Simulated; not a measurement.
# O2ClBrTi2, B3LYP5: a self-consistent calculation at fixed positions

Program: an electronic-structure code (development build), plane waves with its own PAW datasets. The cell is a crystal's, with a point defect. It was generated, and needn't be a real material.

## Input

Lengths are in Å, energies in eV and positions fractional. Keys for the starting density, mixing and convergence are left out.

```yaml
crystal:
  lattice:
    - [3.786428, 0.028337, -0.050865]
    - [0.025156, 3.403848, -0.034477]
    - [-0.108085, -0.082525, 8.324798]
  atoms:
    - { symbol: O, position: [0.739613, 0.753713, 0.943841] }
    - { symbol: O, position: [0.258397, 0.204206, 0.064323] }
    - { symbol: Cl, position: [0.260579, 0.24579, 0.659133] }
    - { symbol: Br, position: [0.775393, 0.730162, 0.336213] }
    - { symbol: Ti, position: [0.228776, 0.759917, 0.888429] }
    - { symbol: Ti, position: [0.749184, 0.255696, 0.109481] }
kpoints:
  mp_grid: { grid: [3, 3, 1], shift: [0, 0, 0] }
magnetization:
  spin_polarized: false
scf:
  occupations: { method: fermi_dirac, width: 0.0591 }
hamiltonian:
  pseudopotentials: { kind: paw }
  xc: b3lyp5
basis:
  ecutwfc: 420
```

## Result

The hybrid ran on the mesh above. Its free energy and density were then corrected to a 5×5×2 mesh, by adding the change that a BLYP run showed between the two meshes.

- Free energy: -10024.1376 eV per cell, -1670.6896 eV per atom (its zero depends on the PAW datasets)
- Valence electrons: 50
- k-points at the start of the run: 5
- Spin: not polarised

Electrons near each atom are the smooth valence density's integral over a sphere (radii in Å: O 0.95, Cl 1.28, Br 1.40, Ti 1.40). The spheres may overlap, only waves up to 11 Å⁻¹ are summed, and the values aren't ionic charges.

| Atom | Electrons |
|---|---|
| O 1 | 5.82 |
| O 2 | 5.81 |
| Cl 3 | 6.22 |
| Br 4 | 6.17 |
| Ti 5 | 11.17 |
| Ti 6 | 11.33 |

Long-wave Fourier components of the smooth valence density, as its integral over the cell times exp(-iG·r), in electrons:

| h k l | d, Å | Re | Im |
|---|---|---|---|
| 0 0 1 | 8.321 | 20.9 | -0.12 |
| 0 0 2 | 4.161 | 6.56 | -0.95 |
| 1 0 0 | 3.785 | 0.79 | -0.50 |
| 1 0 -1 | 3.480 | -13.1 | 0.69 |
| 1 0 1 | 3.412 | 13.0 | 0.62 |
| 0 1 0 | 3.403 | 1.38 | -0.47 |
| 0 1 -1 | 3.172 | 8.61 | 0.20 |
| 0 1 1 | 3.128 | -5.36 | 1.02 |
| 1 0 -2 | 2.837 | -2.75 | -0.84 |
| 0 0 3 | 2.774 | 2.62 | -0.01 |
| 1 0 2 | 2.764 | 2.19 | 2.03 |
| 0 1 -2 | 2.660 | 23.9 | 0.92 |
| 0 1 2 | 2.609 | -21.4 | -0.02 |
| 1 1 0 | 2.549 | 0.00 | -0.71 |

This state isn't known to be the ground state.
